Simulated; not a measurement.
# Hf4NiSi3Ga, r2SCAN: a self-consistent calculation at fixed positions

Program: an electronic-structure code (development build), plane waves with its own PAW datasets. The cell is a crystal's, with a point defect. It was generated, and needn't be a real material.

## Input

Lengths are in Å, energies in eV and positions fractional. Keys for the starting density, mixing and convergence are left out.

```yaml
crystal:
  lattice:
    - [0.011168, 3.71634, 0.016274]
    - [4.800228, -1.843734, -0.021832]
    - [-1.855394, 1.817203, -7.993537]
  atoms:
    - { symbol: Hf, position: [0.136866, 0.864791, 0.585417] }
    - { symbol: Hf, position: [0.8399, 0.176557, 0.400262] }
    - { symbol: Hf, position: [0.723656, 0.318628, 0.840161] }
    - { symbol: Hf, position: [0.29283, 0.710799, 0.164988] }
    - { symbol: Ni, position: [0.037444, 0.9946, 0.996579] }
    - { symbol: Si, position: [0.373113, 0.434159, 0.612182] }
    - { symbol: Si, position: [0.509346, 0.672848, 0.380457] }
    - { symbol: Ga, position: [0.48446, 0.779156, 0.886109] }
    - { symbol: Si, position: [0.457504, 0.153634, 0.105994] }
kpoints:
  mp_grid: { grid: [5, 4, 3], shift: [0.0, 0.5, 0.0] }
magnetization:
  spin_polarized: false
scf:
  occupations: { method: methfessel_paxton, width: 0.2273 }
  lower_state_search: "off"
hamiltonian:
  pseudopotentials: { kind: paw }
  xc: r2scan
basis:
  ecutwfc: 500
```

## Result

- Free energy: -74484.1270 eV per cell, -8276.0141 eV per atom (its zero depends on the PAW datasets)
- Energy extrapolated to zero smearing: -74484.1278 eV per cell
- Valence electrons: 147
- k-points at the start of the run: 30
- Spin: not polarised

Electrons near each atom are the smooth valence density's integral over a sphere (radii in Å: Hf 1.40, Ni 1.38, Si 1.40, Ga 1.40). The spheres may overlap, only waves up to 11 Å⁻¹ are summed, and the values aren't ionic charges.

| Atom | Electrons |
|---|---|
| Hf 1 | 24.33 |
| Hf 2 | 24.20 |
| Hf 3 | 24.06 |
| Hf 4 | 24.50 |
| Ni 5 | 18.61 |
| Si 6 | 3.84 |
| Si 7 | 4.46 |
| Ga 8 | 13.05 |
| Si 9 | 5.11 |

Long-wave Fourier components of the smooth valence density, as its integral over the cell times exp(-iG·r), in electrons:

| h k l | d, Å | Re | Im |
|---|---|---|---|
| 0 0 1 | 8.007 | 8.89 | 3.93 |
| 0 1 0 | 4.684 | 25.7 | 8.84 |
| 0 1 -1 | 4.506 | -15.3 | 9.41 |
| 0 0 2 | 4.003 | 15.5 | 11.1 |
| 0 1 1 | 3.698 | 1.62 | 6.98 |
| 0 1 -2 | 3.448 | -18.6 | 5.33 |
| 1 0 0 | 3.446 | 14.4 | -3.90 |
| 1 -1 1 | 3.425 | 32.9 | 7.31 |
| 1 -1 0 | 3.322 | -31.0 | 2.13 |
| 1 0 1 | 3.319 | -28.5 | -6.22 |
| 1 0 -1 | 3.031 | -1.65 | -0.78 |
| 1 -1 2 | 3.001 | -0.77 | -14.4 |
| 1 -1 -1 | 2.804 | -22.0 | -0.89 |
| 1 0 2 | 2.789 | -30.5 | -11.5 |

This state isn't known to be the ground state.
